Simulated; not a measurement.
# Hg2Ag2V2O8, a composed functional: a self-consistent calculation at fixed positions

Program: an electronic-structure code (development build), plane waves with its own PAW datasets. The cell matches entry 4308659 of the Crystallography Open Database, at 1.041 times its volume per atom.

## Input

Lengths are in Å, energies in eV and positions fractional. Keys for the starting density, mixing and convergence are left out.

```yaml
crystal:
  lattice:
    - [0.0, 5.648009, 0.0]
    - [5.037248, -2.824005, 0.0]
    - [0.573881, 0.0, -7.193991]
  atoms:
    - { symbol: Hg, position: [0.0005, 0.0, 0.5] }
    - { symbol: Hg, position: [0.9999, 0.0, 0.0] }
    - { symbol: Ag, position: [0.63863, 0.27806, 0.24478] }
    - { symbol: Ag, position: [0.36057, 0.72194, 0.75522] }
    - { symbol: V, position: [0.68256, 0.37192, 0.7516] }
    - { symbol: V, position: [0.31064, 0.62808, 0.2484] }
    - { symbol: O, position: [0.341, 0.282, 0.7685] }
    - { symbol: O, position: [0.059, 0.718, 0.2315] }
    - { symbol: O, position: [0.9223, 0.735, 0.738] }
    - { symbol: O, position: [0.1873, 0.265, 0.262] }
    - { symbol: O, position: [0.4965, 0.751, 0.4481] }
    - { symbol: O, position: [0.7455, 0.249, 0.5519] }
    - { symbol: O, position: [0.7728, 0.2396, 0.949] }
    - { symbol: O, position: [0.5332, 0.7604, 0.051] }
kpoints:
  mp_grid: { grid: [4, 4, 3], shift: [0.0, 0.0, 0.5] }
magnetization:
  spin_polarized: false
scf:
  occupations: { method: fermi_dirac }
  lower_state_search: "off"
hamiltonian:
  pseudopotentials: { kind: paw }
  xc: { exchange: r2scan, correlation: pbe }
basis:
  ecutwfc: 500
```

## Result

- Free energy: -53240.0049 eV per cell, -3802.8575 eV per atom (its zero depends on the PAW datasets)
- Energy extrapolated to zero smearing: -53240.0048 eV per cell
- Valence electrons: 152
- k-points at the start of the run: 17
- Spin: not polarised

Electrons near each atom are the smooth valence density's integral over a sphere (radii in Å: Hg 1.40, Ag 1.40, V 1.40, O 0.95). The spheres may overlap, only waves up to 11 Å⁻¹ are summed, and the values aren't ionic charges.

| Atom | Electrons |
|---|---|
| Hg 1 | 18.47 |
| Hg 2 | 18.35 |
| Ag 3 | 17.85 |
| Ag 4 | 17.85 |
| V 5 | 13.96 |
| V 6 | 13.96 |
| O 7 | 5.68 |
| O 8 | 5.68 |
| O 9 | 5.69 |
| O 10 | 5.69 |
| O 11 | 5.65 |
| O 12 | 5.65 |
| O 13 | 5.68 |
| O 14 | 5.68 |

Long-wave Fourier components of the smooth valence density, as the integral over the cell of the density times exp(-iG·r), in electrons:

| h k l | d, Å | Re | Im |
|---|---|---|---|
| 0 0 1 | 7.194 | 1.85 | 0.00 |
| 0 1 0 | 5.021 | 10.3 | 0.00 |
| 1 -1 0 | 4.923 | 2.75 | 2.55 |
| 1 0 0 | 4.923 | 2.75 | 2.55 |
| 0 1 1 | 4.280 | -9.16 | 0.00 |
| 1 0 1 | 4.139 | -2.55 | -1.27 |
| 1 -1 -1 | 4.139 | -2.55 | -1.27 |
| 1 0 -1 | 3.991 | 2.48 | 2.45 |
| 1 -1 1 | 3.991 | 2.48 | 2.45 |
| 0 1 -1 | 3.972 | 9.08 | 0.00 |
| 0 0 2 | 3.597 | -21.7 | 0.00 |
| 0 1 2 | 3.041 | 46.0 | 0.00 |
| 1 0 2 | 2.960 | 36.3 | 13.6 |
| 1 -1 -2 | 2.960 | 36.3 | 13.6 |

This state isn't known to be the ground state.
